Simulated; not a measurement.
# YPd3, PBEsol with spin-orbit coupling: a self-consistent calculation at fixed positions

Program: an electronic-structure code (development build), plane waves with its own PAW datasets. The cell is a known structure type with other elements put in, at an estimated volume. It was generated, and needn't be a real material.

## Input

Lengths are in Å, energies in eV and positions fractional. Keys for the starting density, mixing and convergence are left out.

```yaml
crystal:
  lattice:
    - [4.099162, 0.0, 0.0]
    - [0.0, 4.099162, 0.0]
    - [0.0, 0.0, 4.099162]
  atoms:
    - { symbol: "Y", position: [0.0, 0.0, 0.0] }
    - { symbol: Pd, position: [0.0, 0.5, 0.5] }
    - { symbol: Pd, position: [0.5, 0.0, 0.5] }
    - { symbol: Pd, position: [0.5, 0.5, 0.0] }
kpoints:
  mp_grid: { grid: [5, 5, 5], shift: [0.5, 0.5, 0.5] }
magnetization:
  noncollinear: true
  spin_orbit: true
scf:
  occupations: { method: fermi_dirac }
hamiltonian:
  pseudopotentials: { kind: paw_fr }
  xc: pbesol
basis:
  ecutwfc: 420
```

## Result

- Free energy: -24525.2132 eV per cell, -6131.3033 eV per atom (its zero depends on the PAW datasets)
- Energy extrapolated to zero smearing: -24525.1751 eV per cell
- Valence electrons: 65
- k-points at the start of the run: 10
- Spin: spinor wavefunctions, with every site's spin moment under 0.01 μB

Electrons near each atom are the smooth valence density's integral over a sphere (radii in Å: Y 1.40, Pd 1.40). The spheres may overlap, only waves up to 11 Å⁻¹ are summed, and the values aren't ionic charges.

| Atom | Electrons |
|---|---|
| Y 1 | 9.06 |
| Pd 2 | 17.33 |
| Pd 3 | 17.33 |
| Pd 4 | 17.33 |

Long-wave Fourier components of the smooth valence density, as its integral over the cell times exp(-iG·r), in electrons:

| h k l | d, Å | Re | Im |
|---|---|---|---|
| 0 0 1 | 4.099 | -7.07 | 0.00 |
| 0 1 0 | 4.099 | -7.07 | 0.00 |
| 1 0 0 | 4.099 | -7.07 | 0.00 |
| 0 1 1 | 2.898 | -6.28 | 0.00 |
| 0 1 -1 | 2.898 | -6.28 | 0.00 |
| 1 0 1 | 2.898 | -6.28 | 0.00 |
| 1 0 -1 | 2.898 | -6.28 | 0.00 |
| 1 1 0 | 2.898 | -6.28 | 0.00 |
| 1 -1 0 | 2.898 | -6.28 | 0.00 |
| 1 1 1 | 2.367 | 31.5 | 0.00 |
| 1 1 -1 | 2.367 | 31.5 | 0.00 |
| 1 -1 1 | 2.367 | 31.5 | 0.00 |
| 1 -1 -1 | 2.367 | 31.5 | 0.00 |
| 0 0 2 | 2.050 | 25.9 | 0.00 |

This state isn't known to be the ground state.
